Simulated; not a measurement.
# Ag4Te12Ga5Ta4Se4, a composed functional: a self-consistent calculation at fixed positions

Program: an electronic-structure code (development build), plane waves with its own PAW datasets. The cell is a stack of two films. It was generated, and needn't be a real material.

## Input

Lengths are in Å, energies in eV and positions fractional. Keys for the starting density, mixing and convergence are left out.

```yaml
crystal:
  lattice:
    - [7.028642, -0.002153, -0.114243]
    - [3.512255, 6.666516, -0.081639]
    - [-0.292113, -0.06535, 17.837416]
  atoms:
    - { symbol: Ag, position: [0.160033, 0.267838, 0.262788] }
    - { symbol: Ag, position: [0.946682, 0.703285, 0.549475] }
    - { symbol: Ag, position: [0.479622, 0.648503, 0.190505] }
    - { symbol: Ag, position: [0.251035, 0.092611, 0.476601] }
    - { symbol: Te, position: [0.678644, 0.749879, 0.086644] }
    - { symbol: Te, position: [0.466627, 0.18084, 0.365037] }
    - { symbol: Te, position: [0.368958, 0.359537, 0.155535] }
    - { symbol: Te, position: [0.147863, 0.786158, 0.440199] }
    - { symbol: Te, position: [0.056407, 0.963296, 0.230635] }
    - { symbol: Te, position: [0.838055, 0.403698, 0.512293] }
    - { symbol: Te, position: [0.980836, 0.144604, 0.019253] }
    - { symbol: Te, position: [0.760032, 0.573544, 0.301728] }
    - { symbol: Ga, position: [0.774902, 0.051727, 0.122256] }
    - { symbol: Ga, position: [0.551844, 0.487588, 0.406257] }
    - { symbol: Ga, position: [0.073183, 0.45265, 0.049334] }
    - { symbol: Ga, position: [0.861567, 0.87632, 0.333031] }
    - { symbol: Ta, position: [0.295055, 0.099774, 0.621852] }
    - { symbol: Ta, position: [0.903674, 0.100066, 0.620172] }
    - { symbol: Ta, position: [0.493563, 0.306362, 0.852168] }
    - { symbol: Ta, position: [0.288957, 0.714334, 0.62139] }
    - { symbol: Te, position: [0.635847, 0.46915, 0.722336] }
    - { symbol: Te, position: [0.185946, 0.451671, 0.720228] }
    - { symbol: Te, position: [0.827024, 0.640616, 0.933074] }
    - { symbol: Te, position: [0.646826, 0.995893, 0.723743] }
    - { symbol: Se, position: [0.311505, 0.132375, 0.917856] }
    - { symbol: Se, position: [0.83966, 0.130317, 0.913839] }
    - { symbol: Se, position: [0.171557, 0.964568, 0.736492] }
    - { symbol: Se, position: [0.315759, 0.667626, 0.916122] }
    - { symbol: Ga, position: [0.817421, 0.636179, 0.776577] }
kpoints:
  mp_grid: { grid: [3, 3, 1], shift: [0.0, 0.0, 0.5] }
magnetization:
  spin_polarized: false
scf:
  occupations: { method: fermi_dirac }
  lower_state_search: "off"
hamiltonian:
  pseudopotentials: { kind: paw }
  xc: { exchange: slater, correlation: vwn5 }
basis:
  ecutwfc: 420
```

## Result

- Free energy: -190566.7970 eV per cell, -6571.2689 eV per atom (its zero depends on the PAW datasets)
- Energy extrapolated to zero smearing: -190566.5762 eV per cell
- Valence electrons: 449
- k-points at the start of the run: 5
- Spin: not polarised

Electrons near each atom are the smooth valence density's integral over a sphere (radii in Å: Ag 1.40, Te 1.40, Ga 1.40, Ta 1.40, Se 1.40). The spheres may overlap, only waves up to 11 Å⁻¹ are summed, and the values aren't ionic charges.

| Atom | Electrons |
|---|---|
| Ag 1 | 18.12 |
| Ag 2 | 18.08 |
| Ag 3 | 18.13 |
| Ag 4 | 18.11 |
| Te 5 | 14.12 |
| Te 6 | 14.15 |
| Te 7 | 14.16 |
| Te 8 | 14.18 |
| Te 9 | 14.21 |
| Te 10 | 14.19 |
| Te 11 | 14.46 |
| Te 12 | 14.18 |
| Ga 13 | 11.98 |
| Ga 14 | 11.98 |
| Ga 15 | 11.98 |
| Ga 16 | 12.02 |
| Ta 17 | 11.15 |
| Ta 18 | 11.07 |
| Ta 19 | 11.05 |
| Ta 20 | 11.04 |
| Te 21 | 14.29 |
| Te 22 | 14.21 |
| Te 23 | 14.04 |
| Te 24 | 14.21 |
| Se 25 | 14.92 |
| Se 26 | 15.51 |
| Se 27 | 15.03 |
| Se 28 | 14.77 |
| Ga 29 | 12.30 |

Long-wave Fourier components of the smooth valence density, as its integral over the cell times exp(-iG·r), in electrons:

| h k l | d, Å | Re | Im |
|---|---|---|---|
| 0 0 1 | 17.830 | -4.71 | 7.50 |
| 0 0 2 | 8.915 | -14.8 | -1.76 |
| 0 1 0 | 6.668 | 0.76 | -6.26 |
| 0 1 -1 | 6.260 | -5.53 | -16.9 |
| 0 1 1 | 6.230 | -8.45 | -6.86 |
| 1 0 0 | 6.218 | 26.1 | -9.12 |
| 1 1 0 | 6.214 | -2.12 | -14.1 |
| 0 0 3 | 5.943 | 6.75 | 7.72 |
| 1 1 -1 | 5.928 | -1.40 | 2.70 |
| 1 0 -1 | 5.918 | -12.2 | 15.6 |
| 1 0 1 | 5.825 | -9.72 | 24.2 |
| 1 1 1 | 5.810 | -8.64 | 10.5 |
| 0 1 -2 | 5.358 | -5.97 | 2.52 |
| 0 1 2 | 5.321 | 20.5 | -4.25 |

This state isn't known to be the ground state.
